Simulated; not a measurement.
# Li2CuO2, HSE06: a self-consistent calculation at fixed positions

Program: an electronic-structure code (development build), plane waves with its own PAW datasets. The cell is strained, with displaced atoms. It was generated, and needn't be a real material.

## Input

Lengths are in Å, energies in eV and positions fractional. Keys for the starting density, mixing and convergence are left out.

```yaml
crystal:
  lattice:
    - [-0.015177, 2.750386, -0.024576]
    - [3.585416, -0.019411, -0.030642]
    - [1.824421, 1.405804, -4.640022]
  atoms:
    - { symbol: Li, position: [0.274494, 0.807538, 0.442487] }
    - { symbol: Li, position: [0.705912, 0.214424, 0.59175] }
    - { symbol: Cu, position: [0.982981, 0.516944, 0.979418], spin: 1.0 }
    - { symbol: O, position: [0.416151, 0.352064, 0.278062] }
    - { symbol: O, position: [0.64215, 0.607369, 0.736617] }
kpoints:
  mp_grid: { grid: [7, 5, 4], shift: [0, 0, 0] }
magnetization:
  spin_polarized: true
scf:
  occupations: { method: fermi_dirac }
hamiltonian:
  pseudopotentials: { kind: paw }
  xc: hse06
basis:
  ecutwfc: 420
```

## Result

- Free energy: -8169.5070 eV per cell, -1633.9014 eV per atom (its zero depends on the PAW datasets)
- Energy extrapolated to zero smearing: -8169.5070 eV per cell
- Valence electrons: 37
- k-points at the start of the run: 71
- Spin: collinear
- Total spin moment of the cell: about 1.0 μB

Electrons near each atom are the smooth valence density's integral over a sphere (radii in Å: Li 1.40, Cu 1.40, O 0.95). The spheres may overlap, only waves up to 11 Å⁻¹ are summed, and the values aren't ionic charges. The spin moments are the program's own, from other spheres that don't overlap.

| Atom | Electrons | Spin moment, μB |
|---|---|---|
| Li 1 | 4.13 | 0.00 |
| Li 2 | 4.02 | 0.00 |
| Cu 3 | 20.04 | 0.68 |
| O 4 | 5.80 | 0.14 |
| O 5 | 5.92 | 0.14 |

Long-wave Fourier components of the smooth valence density, as its integral over the cell times exp(-iG·r), in electrons:

| h k l | d, Å | Re | Im |
|---|---|---|---|
| 0 0 1 | 4.611 | 10.9 | 2.60 |
| 0 1 1 | 3.361 | -20.5 | -0.97 |
| 0 1 0 | 3.322 | -20.5 | 0.65 |
| 1 0 1 | 2.648 | 7.89 | 4.27 |
| 1 0 0 | 2.623 | 6.52 | 2.57 |
| 0 1 2 | 2.354 | -8.03 | -1.16 |
| 0 1 -1 | 2.314 | -8.64 | 3.92 |
| 0 0 2 | 2.306 | 7.07 | 3.48 |
| 1 -1 0 | 2.194 | -8.54 | -5.11 |
| 1 1 1 | 2.170 | -8.52 | -1.87 |
| 1 0 2 | 2.068 | 18.6 | 2.30 |
| 1 0 -1 | 2.032 | 18.1 | -0.59 |
| 1 -1 1 | 1.984 | -9.33 | -3.24 |
| 1 1 2 | 1.982 | -10.2 | -3.19 |

This state isn't known to be the ground state.
